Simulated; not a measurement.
# Ge2PLi4, a composed functional: a self-consistent calculation at fixed positions

Program: an electronic-structure code (development build), plane waves with its own PAW datasets. The cell is a known structure type with other elements put in, at an estimated volume. It was generated, and needn't be a real material.

## Input

Lengths are in Å, energies in eV and positions fractional. Keys for the starting density, mixing and convergence are left out.

```yaml
crystal:
  lattice:
    - [4.709043, 0.0, 0.0]
    - [-2.354522, 4.078158, 0.0]
    - [-2.354522, 1.359386, 6.447123]
  atoms:
    - { symbol: Ge, position: [0.40695, 0.59305, 0.22085] }
    - { symbol: Ge, position: [0.26645, 0.73355, 0.79935] }
    - { symbol: P, position: [0.1244, 0.8756, 0.3732] }
    - { symbol: Li, position: [0.836, 0.164, 0.508] }
    - { symbol: Li, position: [0.7006, 0.2994, 0.1018] }
    - { symbol: Li, position: [0.9967, 0.0033, 0.9901] }
    - { symbol: Li, position: [0.541, 0.459, 0.623] }
kpoints:
  mp_grid: { grid: [5, 5, 3], shift: [0.5, 0.5, 0.5] }
magnetization:
  spin_polarized: false
scf:
  occupations: { method: fermi_dirac, width: 0.0235 }
  lower_state_search: "off"
hamiltonian:
  pseudopotentials: { kind: paw }
  xc: { exchange: { slater: 0.66, b88: 0.34 }, correlation: pbe }
basis:
  ecutwfc: 420
```

## Result

- Free energy: -9977.7750 eV per cell, -1425.3964 eV per atom (its zero depends on the PAW datasets)
- Energy extrapolated to zero smearing: -9977.7737 eV per cell
- Valence electrons: 45
- k-points at the start of the run: 24
- Spin: not polarised

Electrons near each atom are the smooth valence density's integral over a sphere (radii in Å: Ge 1.40, P 1.39, Li 1.40). The spheres may overlap, only waves up to 11 Å⁻¹ are summed, and the values aren't ionic charges.

| Atom | Electrons |
|---|---|
| Ge 1 | 12.70 |
| Ge 2 | 12.67 |
| P 3 | 4.15 |
| Li 4 | 2.52 |
| Li 5 | 2.55 |
| Li 6 | 2.69 |
| Li 7 | 2.61 |

Long-wave Fourier components of the smooth valence density, as its integral over the cell times exp(-iG·r), in electrons:

| h k l | d, Å | Re | Im |
|---|---|---|---|
| 0 0 1 | 6.447 | 3.64 | -2.67 |
| 0 1 0 | 3.990 | -7.87 | 14.7 |
| 1 0 0 | 3.990 | -7.87 | -14.7 |
| 1 -1 -1 | 3.990 | -7.87 | 14.7 |
| 0 1 1 | 3.758 | -5.09 | 9.25 |
| 1 0 -1 | 3.758 | -5.09 | -9.25 |
| 1 -1 0 | 3.758 | -5.09 | 9.26 |
| 0 0 2 | 3.224 | -13.2 | 0.66 |
| 0 1 -1 | 3.117 | 2.73 | -1.83 |
| 1 0 1 | 3.117 | 2.73 | 1.83 |
| 1 -1 -2 | 3.117 | 2.75 | -1.82 |
| 1 0 -2 | 2.807 | 3.66 | 8.74 |
| 0 1 2 | 2.807 | 3.66 | -8.74 |
| 1 -1 1 | 2.807 | 3.66 | -8.75 |

This state isn't known to be the ground state.
